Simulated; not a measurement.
# Zn2GaNiSe4, r2SCAN: a self-consistent calculation at fixed positions

Program: an electronic-structure code (development build), plane waves with its own PAW datasets. The cell is a known structure type with other elements put in, at an estimated volume. It was generated, and needn't be a real material.

## Input

Lengths are in Å, energies in eV and positions fractional. Keys for the starting density, mixing and convergence are left out.

```yaml
crystal:
  lattice:
    - [0.0, 5.649081, 0.0]
    - [5.649081, 0.0, 0.0]
    - [2.82454, 2.82454, -5.576447]
  atoms:
    - { symbol: Zn, position: [0.75, 0.25, 0.5] }
    - { symbol: Zn, position: [0.25, 0.75, 0.5] }
    - { symbol: Ga, position: [0.0, 0.0, 0.0] }
    - { symbol: Ni, position: [0.5, 0.5, 0.0] }
    - { symbol: Se, position: [0.62745, 0.62745, 0.25288] }
    - { symbol: Se, position: [0.37255, 0.88033, 0.74712] }
    - { symbol: Se, position: [0.11967, 0.11967, 0.25288] }
    - { symbol: Se, position: [0.88033, 0.37255, 0.74712] }
kpoints:
  mp_grid: { grid: [4, 4, 3], shift: [0.5, 0.5, 0.0] }
magnetization:
  spin_polarized: false
scf:
  occupations: { method: fermi_dirac }
  lower_state_search: "off"
hamiltonian:
  pseudopotentials: { kind: paw }
  xc: r2scan
basis:
  ecutwfc: 500
```

## Result

- Free energy: -38204.0191 eV per cell, -4775.5024 eV per atom (its zero depends on the PAW datasets)
- Energy extrapolated to zero smearing: -38203.9092 eV per cell
- Valence electrons: 119
- k-points at the start of the run: 16
- Spin: not polarised

Electrons near each atom are the smooth valence density's integral over a sphere (radii in Å: Zn 1.40, Ga 1.40, Ni 1.38, Se 1.40). The spheres may overlap, only waves up to 11 Å⁻¹ are summed, and the values aren't ionic charges.

| Atom | Electrons |
|---|---|
| Zn 1 | 11.34 |
| Zn 2 | 11.34 |
| Ga 3 | 12.10 |
| Ni 4 | 17.39 |
| Se 5 | 15.18 |
| Se 6 | 15.18 |
| Se 7 | 15.18 |
| Se 8 | 15.18 |

Long-wave Fourier components of the smooth valence density, as its integral over the cell times exp(-iG·r), in electrons:

| h k l | d, Å | Re | Im |
|---|---|---|---|
| 0 0 1 | 5.576 | 5.66 | 0.00 |
| 0 1 0 | 5.040 | -4.14 | 0.00 |
| 0 1 1 | 5.040 | -4.14 | 0.00 |
| 1 0 0 | 5.040 | -4.14 | 0.00 |
| 1 0 1 | 5.040 | -4.14 | 0.00 |
| 1 1 1 | 3.994 | 6.37 | 0.00 |
| 1 -1 0 | 3.994 | 6.37 | 0.00 |
| 1 1 0 | 3.247 | 41.0 | -45.8 |
| 1 -1 1 | 3.247 | 41.0 | -45.8 |
| 1 -1 -1 | 3.247 | 41.0 | 45.8 |
| 1 1 2 | 3.247 | 41.0 | 45.8 |
| 0 1 2 | 3.106 | -5.51 | 0.00 |
| 0 1 -1 | 3.106 | -5.51 | 0.00 |
| 1 0 2 | 3.106 | -5.51 | 0.00 |

This state isn't known to be the ground state.
